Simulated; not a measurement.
# Cu4Zn2B2S7Se, PBE: a self-consistent calculation at fixed positions

Program: an electronic-structure code (development build), plane waves with its own PAW datasets. The cell is a crystal's, with a point defect. It was generated, and needn't be a real material.

## Input

Lengths are in Å, energies in eV and positions fractional. Keys for the starting density, mixing and convergence are left out.

```yaml
crystal:
  lattice:
    - [7.392064, -0.008119, 0.004439]
    - [-0.006987, 6.346379, -0.0034]
    - [0.003665, -0.003262, 6.084814]
  atoms:
    - { symbol: Cu, position: [0.247752, 0.185975, 0.359887] }
    - { symbol: Cu, position: [0.276254, 0.819259, 0.800299] }
    - { symbol: Cu, position: [0.755579, 0.181573, 0.328596] }
    - { symbol: Cu, position: [0.733456, 0.839008, 0.84405] }
    - { symbol: Zn, position: [0.010289, 0.343511, 0.841073] }
    - { symbol: Zn, position: [0.478318, 0.617238, 0.36212] }
    - { symbol: B, position: [0.993325, 0.671937, 0.362432] }
    - { symbol: B, position: [0.511728, 0.322292, 0.868473] }
    - { symbol: S, position: [0.022991, 0.375119, 0.439363] }
    - { symbol: S, position: [0.48917, 0.613381, 0.962352] }
    - { symbol: Se, position: [0.990372, 0.664866, 0.006339] }
    - { symbol: S, position: [0.521906, 0.317782, 0.504021] }
    - { symbol: S, position: [0.266704, 0.15498, 0.946322] }
    - { symbol: S, position: [0.245574, 0.816862, 0.445493] }
    - { symbol: S, position: [0.755318, 0.156769, 0.986158] }
    - { symbol: S, position: [0.792083, 0.819703, 0.471557] }
kpoints:
  mp_grid: { grid: [3, 3, 3], shift: [0.0, 0.0, 0.5] }
magnetization:
  spin_polarized: false
scf:
  occupations: { method: fermi_dirac, width: 0.0155 }
  lower_state_search: "off"
hamiltonian:
  pseudopotentials: { kind: paw }
  xc: pbe
basis:
  ecutwfc: 420
```

## Result

- Free energy: -45238.3016 eV per cell, -2827.3939 eV per atom (its zero depends on the PAW datasets)
- Energy extrapolated to zero smearing: -45238.2955 eV per cell
- Valence electrons: 164
- k-points at the start of the run: 14
- Spin: not polarised

Electrons near each atom are the smooth valence density's integral over a sphere (radii in Å: Cu 1.40, Zn 1.40, B 1.15, S 1.32, Se 1.40). The spheres may overlap, only waves up to 11 Å⁻¹ are summed, and the values aren't ionic charges.

| Atom | Electrons |
|---|---|
| Cu 1 | 18.68 |
| Cu 2 | 18.72 |
| Cu 3 | 18.86 |
| Cu 4 | 18.69 |
| Zn 5 | 11.47 |
| Zn 6 | 11.57 |
| B 7 | 2.88 |
| B 8 | 2.56 |
| S 9 | 5.58 |
| S 10 | 5.48 |
| Se 11 | 15.19 |
| S 12 | 5.53 |
| S 13 | 5.36 |
| S 14 | 5.52 |
| S 15 | 5.55 |
| S 16 | 5.47 |

Long-wave Fourier components of the smooth valence density, as its integral over the cell times exp(-iG·r), in electrons:

| h k l | d, Å | Re | Im |
|---|---|---|---|
| 1 0 0 | 7.392 | 6.91 | -1.44 |
| 0 1 0 | 6.346 | 7.89 | 5.36 |
| 0 0 1 | 6.085 | 4.37 | 1.47 |
| 1 -1 0 | 4.820 | -5.40 | 8.72 |
| 1 1 0 | 4.810 | -3.62 | -1.60 |
| 1 0 1 | 4.701 | 18.4 | 12.9 |
| 1 0 -1 | 4.695 | 11.6 | 3.51 |
| 0 1 -1 | 4.394 | 31.5 | 20.3 |
| 0 1 1 | 4.390 | -36.9 | 29.3 |
| 1 -1 1 | 3.781 | -12.5 | -10.5 |
| 1 -1 -1 | 3.776 | -5.44 | 4.96 |
| 1 1 -1 | 3.773 | -18.1 | 17.9 |
| 1 1 1 | 3.773 | -6.52 | -1.70 |
| 2 0 0 | 3.696 | -31.7 | 6.29 |

This state isn't known to be the ground state.
